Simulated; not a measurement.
# CeZnGa3, PBE: a self-consistent calculation at fixed positions

Program: an electronic-structure code (development build), plane waves with its own PAW datasets. The cell is a known structure type with other elements put in, then strained and with its atoms displaced. It was generated, and needn't be a real material.

## Input

Lengths are in Å, energies in eV and positions fractional. Keys for the starting density, mixing and convergence are left out.

```yaml
crystal:
  lattice:
    - [-0.003, 4.285604, -0.045183]
    - [4.314277, -0.003, 0.003104]
    - [2.151826, 2.1968, -5.333596]
  atoms:
    - { symbol: Ce, position: [0.126717, 0.100095, 0.734938] }
    - { symbol: Zn, position: [0.514706, 0.522056, 0.946899] }
    - { symbol: Ga, position: [0.89543, 0.383076, 0.206796] }
    - { symbol: Ga, position: [0.386909, 0.888495, 0.22333] }
    - { symbol: Ga, position: [0.73596, 0.747104, 0.520297] }
kpoints:
  mp_grid: { grid: [5, 5, 4], shift: [0.0, 0.5, 0.0] }
magnetization:
  spin_polarized: false
scf:
  occupations: { method: fermi_dirac }
  lower_state_search: "off"
hamiltonian:
  pseudopotentials: { kind: paw }
  xc: pbe
basis:
  ecutwfc: 420
```

## Result

- Free energy: -21245.7292 eV per cell, -4249.1458 eV per atom (its zero depends on the PAW datasets)
- Energy extrapolated to zero smearing: -21245.5939 eV per cell
- Valence electrons: 63
- k-points at the start of the run: 51
- Spin: not polarised

Electrons near each atom are the smooth valence density's integral over a sphere (radii in Å: Ce 1.40, Zn 1.40, Ga 1.40). The spheres may overlap, only waves up to 11 Å⁻¹ are summed, and the values aren't ionic charges.

| Atom | Electrons |
|---|---|
| Ce 1 | 9.32 |
| Zn 2 | 11.61 |
| Ga 3 | 12.05 |
| Ga 4 | 12.06 |
| Ga 5 | 12.25 |

Long-wave Fourier components of the smooth valence density, as its integral over the cell times exp(-iG·r), in electrons:

| h k l | d, Å | Re | Im |
|---|---|---|---|
| 0 0 1 | 5.312 | 2.82 | -8.70 |
| 1 0 1 | 4.003 | -5.14 | -7.17 |
| 0 1 0 | 3.999 | -4.08 | 7.55 |
| 0 1 1 | 3.995 | -8.07 | -7.58 |
| 1 0 0 | 3.945 | -5.52 | 6.05 |
| 1 -1 0 | 3.042 | 3.84 | 0.88 |
| 1 1 1 | 3.038 | 3.76 | 0.87 |
| 1 0 2 | 2.758 | -7.29 | 5.82 |
| 0 1 -1 | 2.739 | -8.93 | -8.07 |
| 0 1 2 | 2.735 | -10.2 | 6.80 |
| 1 0 -1 | 2.702 | -7.07 | -6.82 |
| 1 -1 1 | 2.658 | -4.04 | 23.6 |
| 0 0 2 | 2.656 | -4.35 | -5.10 |
| 1 1 2 | 2.653 | -6.92 | 24.2 |

This state isn't known to be the ground state.
